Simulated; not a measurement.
# Ba3Cd2Sb4, PBE: a self-consistent calculation at fixed positions

Program: an electronic-structure code (development build), plane waves with its own PAW datasets. The cell is strained, with displaced atoms. It was generated, and needn't be a real material.

## Input

Lengths are in Å, energies in eV and positions fractional. Keys for the starting density, mixing and convergence are left out.

```yaml
crystal:
  lattice:
    - [0.093459, 4.842393, 0.133519]
    - [8.51148, -2.249973, -0.26564]
    - [2.946536, -0.139349, -6.96475]
  atoms:
    - { symbol: Ba, position: [0.160729, 0.294127, 0.419556] }
    - { symbol: Ba, position: [0.79672, 0.713561, 0.593657] }
    - { symbol: Ba, position: [0.005025, 0.993992, 0.996805] }
    - { symbol: Cd, position: [0.303544, 0.677656, 0.980941] }
    - { symbol: Cd, position: [0.661736, 0.374439, 0.042625] }
    - { symbol: Sb, position: [0.218022, 0.420019, 0.820217] }
    - { symbol: Sb, position: [0.781527, 0.575664, 0.19839] }
    - { symbol: Sb, position: [0.481168, 0.003285, 0.673389] }
    - { symbol: Sb, position: [0.48123, 0.991399, 0.354194] }
kpoints:
  mp_grid: { grid: [4, 3, 3], shift: [0.5, 0.5, 0.0] }
magnetization:
  spin_polarized: false
scf:
  occupations: { method: gaussian, width: 0.1394 }
  lower_state_search: "off"
hamiltonian:
  pseudopotentials: { kind: paw }
  xc: pbe
basis:
  ecutwfc: 420
```

## Result

- Free energy: -60300.0095 eV per cell, -6700.0011 eV per atom (its zero depends on the PAW datasets)
- Energy extrapolated to zero smearing: -60300.0095 eV per cell
- Valence electrons: 130
- k-points at the start of the run: 18
- Spin: not polarised

Electrons near each atom are the smooth valence density's integral over a sphere (radii in Å: Ba 1.40, Cd 1.40, Sb 1.40). The spheres may overlap, only waves up to 11 Å⁻¹ are summed, and the values aren't ionic charges.

| Atom | Electrons |
|---|---|
| Ba 1 | 7.42 |
| Ba 2 | 7.43 |
| Ba 3 | 7.41 |
| Cd 4 | 18.82 |
| Cd 5 | 18.95 |
| Sb 6 | 13.25 |
| Sb 7 | 13.38 |
| Sb 8 | 13.40 |
| Sb 9 | 13.36 |

Long-wave Fourier components of the smooth valence density, as its integral over the cell times exp(-iG·r), in electrons:

| h k l | d, Å | Re | Im |
|---|---|---|---|
| 0 1 0 | 7.795 | -14.1 | 4.05 |
| 0 0 1 | 6.886 | 25.9 | -1.26 |
| 0 1 1 | 6.714 | -33.1 | 7.72 |
| 1 0 0 | 4.695 | -21.9 | -3.91 |
| 1 -1 0 | 4.542 | -16.9 | -5.71 |
| 0 1 -1 | 4.347 | -30.0 | -1.15 |
| 0 2 1 | 4.218 | -11.0 | 2.28 |
| 1 -1 -1 | 4.136 | 19.0 | -2.81 |
| 1 0 1 | 4.010 | 22.1 | -2.01 |
| 0 2 0 | 3.897 | 19.9 | 5.12 |
| 0 1 2 | 3.777 | -2.07 | 7.05 |
| 1 0 -1 | 3.761 | -18.5 | -2.09 |
| 1 1 0 | 3.648 | -8.27 | -5.58 |
| 1 1 1 | 3.612 | 29.9 | -1.65 |

This state isn't known to be the ground state.
